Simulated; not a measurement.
# Cu2Si2Ho, PBE +U: a self-consistent calculation at fixed positions

Program: an electronic-structure code (development build), plane waves with its own PAW datasets. The cell is a known structure type with other elements put in, at an estimated volume. It was generated, and needn't be a real material.

## Input

Lengths are in Å, energies in eV and positions fractional. Keys for the starting density, mixing and convergence are left out.

```yaml
crystal:
  lattice:
    - [0.0, 3.95489068, 0.0]
    - [3.95489068, 0.0, 0.0]
    - [1.97744534, 1.97744534, -5.15059006]
  atoms:
    - { symbol: Cu, position: [0.75, 0.25, 0.5], spin: 1.0 }
    - { symbol: Cu, position: [0.25, 0.75, 0.5], spin: 1.0 }
    - { symbol: Si, position: [0.375, 0.375, 0.25] }
    - { symbol: Si, position: [0.625, 0.625, 0.75] }
    - { symbol: Ho, position: [0.0, 0.0, 0.0], spin: 4.0 }
kpoints:
  mp_grid: { grid: [5, 5, 4], shift: [0.0, 0.0, 0.0] }
magnetization:
  spin_polarized: true
scf:
  occupations: { method: tetrahedron }
hamiltonian:
  pseudopotentials: { kind: paw }
  xc: pbe
  hubbard:
    projectors: all-electron-ortho-atomic
    sites: [{ species: Ho, l: f, u_eff: 5.16 }]
basis:
  ecutwfc: 420
```

## Result

- Free energy: -25843.3638 eV per cell, -5168.6728 eV per atom (its zero depends on the PAW datasets)
- Valence electrons: 67
- k-points at the start of the run: 33
- Spin: collinear
- Total spin moment of the cell: about 4.0 μB

Electrons near each atom are the smooth valence density's integral over a sphere (radii in Å: Cu 1.40, Si 1.40, Ho 1.40). The spheres may overlap, only waves up to 11 Å⁻¹ are summed, and the values aren't ionic charges. The spin moments are the program's own, from other spheres that don't overlap.

| Atom | Electrons | Spin moment, μB |
|---|---|---|
| Cu 1 | 18.89 | -0.01 |
| Cu 2 | 18.89 | -0.01 |
| Si 3 | 3.57 | -0.01 |
| Si 4 | 3.57 | -0.01 |
| Ho 5 | 18.72 | 4.03 |

Eigenvalues of the Hubbard occupation matrices (spin up; spin down):

- Ho 5 4f: 1.00 1.00 1.00 1.00 1.00 1.00 1.00; 0.01 0.01 0.01 0.01 1.00 1.00 1.00

Long-wave Fourier components of the smooth valence density, as its integral over the cell times exp(-iG·r), in electrons:

| h k l | d, Å | Re | Im |
|---|---|---|---|
| 0 0 1 | 5.151 | -16.8 | 0.00 |
| 0 1 0 | 3.692 | 12.7 | 0.00 |
| 0 1 1 | 3.692 | 12.7 | 0.00 |
| 1 0 0 | 3.692 | 12.7 | 0.00 |
| 1 0 1 | 3.692 | 12.7 | 0.00 |
| 1 1 1 | 2.796 | -13.8 | 0.00 |
| 1 -1 0 | 2.796 | -13.8 | 0.00 |
| 0 1 2 | 2.593 | 12.9 | 0.00 |
| 0 1 -1 | 2.593 | 12.9 | 0.00 |
| 1 0 2 | 2.593 | 12.9 | 0.00 |
| 1 0 -1 | 2.593 | 12.9 | 0.00 |
| 0 0 2 | 2.575 | 37.5 | 0.00 |
| 1 1 0 | 2.458 | 37.5 | 0.00 |
| 1 1 2 | 2.458 | 37.5 | 0.00 |

This state isn't known to be the ground state. An open f shell has many self-consistent states, and a run often ends in a higher one.
